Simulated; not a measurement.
# Bi2YIO4, PBE: a self-consistent calculation at fixed positions

Program: an electronic-structure code (development build), plane waves with its own PAW datasets. The cell is disordered. It was generated, and needn't be a real material.

## Input

Lengths are in Å, energies in eV and positions fractional. Keys for the starting density, mixing and convergence are left out.

```yaml
crystal:
  lattice:
    - [5.790006, 0.072753, 0.149487]
    - [0.465442, 6.134154, -0.042558]
    - [-0.972524, -0.568116, 4.439159]
  atoms:
    - { symbol: Bi, position: [0.1359, 0.581901, 0.739811] }
    - { symbol: Bi, position: [0.666359, 0.8118, 0.88783] }
    - { symbol: "Y", position: [0.336654, 0.106178, 0.372142] }
    - { symbol: I, position: [0.833523, 0.311389, 0.004872] }
    - { symbol: O, position: [0.757052, 0.641697, 0.372178] }
    - { symbol: O, position: [0.470166, 0.496325, 0.15933] }
    - { symbol: O, position: [0.075356, 0.99833, 0.789921] }
    - { symbol: O, position: [0.046708, 0.746133, 0.250841] }
kpoints:
  mp_grid: { grid: [3, 3, 4], shift: [0.5, 0.5, 0.0] }
magnetization:
  spin_polarized: false
scf:
  occupations: { method: fermi_dirac }
  lower_state_search: "off"
hamiltonian:
  pseudopotentials: { kind: paw }
  xc: pbe
basis:
  ecutwfc: 420
```

## Result

- Free energy: -38415.4633 eV per cell, -4801.9329 eV per atom (its zero depends on the PAW datasets)
- Energy extrapolated to zero smearing: -38415.3579 eV per cell
- Valence electrons: 82
- k-points at the start of the run: 19
- Spin: not polarised

Electrons near each atom are the smooth valence density's integral over a sphere (radii in Å: Bi 1.40, Y 1.40, I 1.40, O 0.95). The spheres may overlap, only waves up to 11 Å⁻¹ are summed, and the values aren't ionic charges.

| Atom | Electrons |
|---|---|
| Bi 1 | 12.64 |
| Bi 2 | 12.68 |
| Y 3 | 8.59 |
| I 4 | 15.00 |
| O 5 | 5.40 |
| O 6 | 5.41 |
| O 7 | 5.43 |
| O 8 | 5.44 |

Long-wave Fourier components of the smooth valence density, as the integral over the cell of the density times exp(-iG·r), in electrons:

| h k l | d, Å | Re | Im |
|---|---|---|---|
| 0 1 0 | 6.074 | -8.44 | 8.67 |
| 1 0 0 | 5.677 | 9.88 | 6.84 |
| 0 0 1 | 4.458 | 16.0 | 3.67 |
| 1 1 0 | 4.282 | -4.22 | -3.03 |
| 1 -1 0 | 4.025 | -2.87 | -3.40 |
| 1 0 -1 | 3.856 | 0.77 | 7.64 |
| 0 1 -1 | 3.845 | 2.23 | -6.47 |
| 1 1 -1 | 3.515 | 14.6 | -4.80 |
| 0 1 1 | 3.386 | -8.81 | -2.25 |
| 1 0 1 | 3.237 | 3.72 | 22.3 |
| 1 -1 -1 | 3.046 | 8.67 | 16.9 |
| 0 2 0 | 3.037 | -3.94 | -3.38 |
| 1 -1 1 | 2.932 | -18.8 | 5.92 |
| 2 0 0 | 2.839 | -5.92 | -5.03 |

This state isn't known to be the ground state.
